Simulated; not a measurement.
# Cl4PdNa2, a composed functional: a self-consistent calculation at fixed positions

Program: an electronic-structure code (development build), plane waves with its own PAW datasets. The cell is a known structure type with other elements put in, then strained and with its atoms displaced. It was generated, and needn't be a real material.

## Input

Lengths are in Å, energies in eV and positions fractional. Keys for the starting density, mixing and convergence are left out.

```yaml
crystal:
  lattice:
    - [6.805294, -0.043122, 0.045275]
    - [-0.043122, 6.716108, -0.006426]
    - [0.026331, -0.003737, 3.933027]
  atoms:
    - { symbol: Cl, position: [0.228195, 0.22503, 0.009252] }
    - { symbol: Cl, position: [0.761743, 0.234443, 0.000894] }
    - { symbol: Cl, position: [0.769592, 0.770753, 0.990993] }
    - { symbol: Cl, position: [0.234987, 0.76201, 0.007994] }
    - { symbol: Pd, position: [0.991933, 0.994342, 0.991344] }
    - { symbol: Na, position: [0.498821, 0.008469, 0.51454] }
    - { symbol: Na, position: [0.006815, 0.501665, 0.495624] }
kpoints:
  mp_grid: { grid: [2, 2, 3], shift: [0, 0, 0] }
magnetization:
  spin_polarized: false
scf:
  occupations: { method: gaussian, width: 0.0346 }
hamiltonian:
  pseudopotentials: { kind: paw }
  xc: { preset: r2scan0, exx: 0.281 }
basis:
  ecutwfc: 500
```

## Result

The hybrid ran on the mesh above. Its free energy and density were then corrected to a 3×3×5 mesh, by adding the change that an r2SCAN run showed between the two meshes.

- Free energy: -14304.6128 eV per cell, -2043.5161 eV per atom (its zero depends on the PAW datasets)
- Valence electrons: 64
- k-points at the start of the run: 8
- Spin: not polarised

Electrons near each atom are the smooth valence density's integral over a sphere (radii in Å: Cl 1.28, Pd 1.40, Na 1.40). The spheres may overlap, only waves up to 11 Å⁻¹ are summed, and the values aren't ionic charges.

| Atom | Electrons |
|---|---|
| Cl 1 | 6.34 |
| Cl 2 | 6.30 |
| Cl 3 | 6.41 |
| Cl 4 | 6.29 |
| Pd 5 | 17.74 |
| Na 6 | 8.11 |
| Na 7 | 8.11 |

Long-wave Fourier components of the smooth valence density, as the integral over the cell of the density times exp(-iG·r), in electrons:

| h k l | d, Å | Re | Im |
|---|---|---|---|
| 1 0 0 | 6.804 | 18.9 | 0.42 |
| 0 1 0 | 6.716 | 19.1 | 0.26 |
| 1 -1 0 | 4.811 | -0.23 | -0.05 |
| 1 1 0 | 4.750 | -0.07 | 2.07 |
| 0 0 1 | 3.933 | 18.1 | 0.94 |
| 1 0 1 | 3.425 | 13.7 | 0.82 |
| 2 0 0 | 3.402 | 10.3 | 0.51 |
| 0 1 -1 | 3.396 | 14.8 | -0.72 |
| 0 1 1 | 3.391 | 14.2 | 2.23 |
| 1 0 -1 | 3.385 | 14.9 | 1.17 |
| 0 2 0 | 3.358 | 10.5 | -0.38 |
| 1 -1 1 | 3.061 | 25.1 | 0.74 |
| 2 -1 0 | 3.051 | 10.8 | 1.73 |
| 1 1 1 | 3.041 | 24.9 | 0.38 |

This state isn't known to be the ground state.
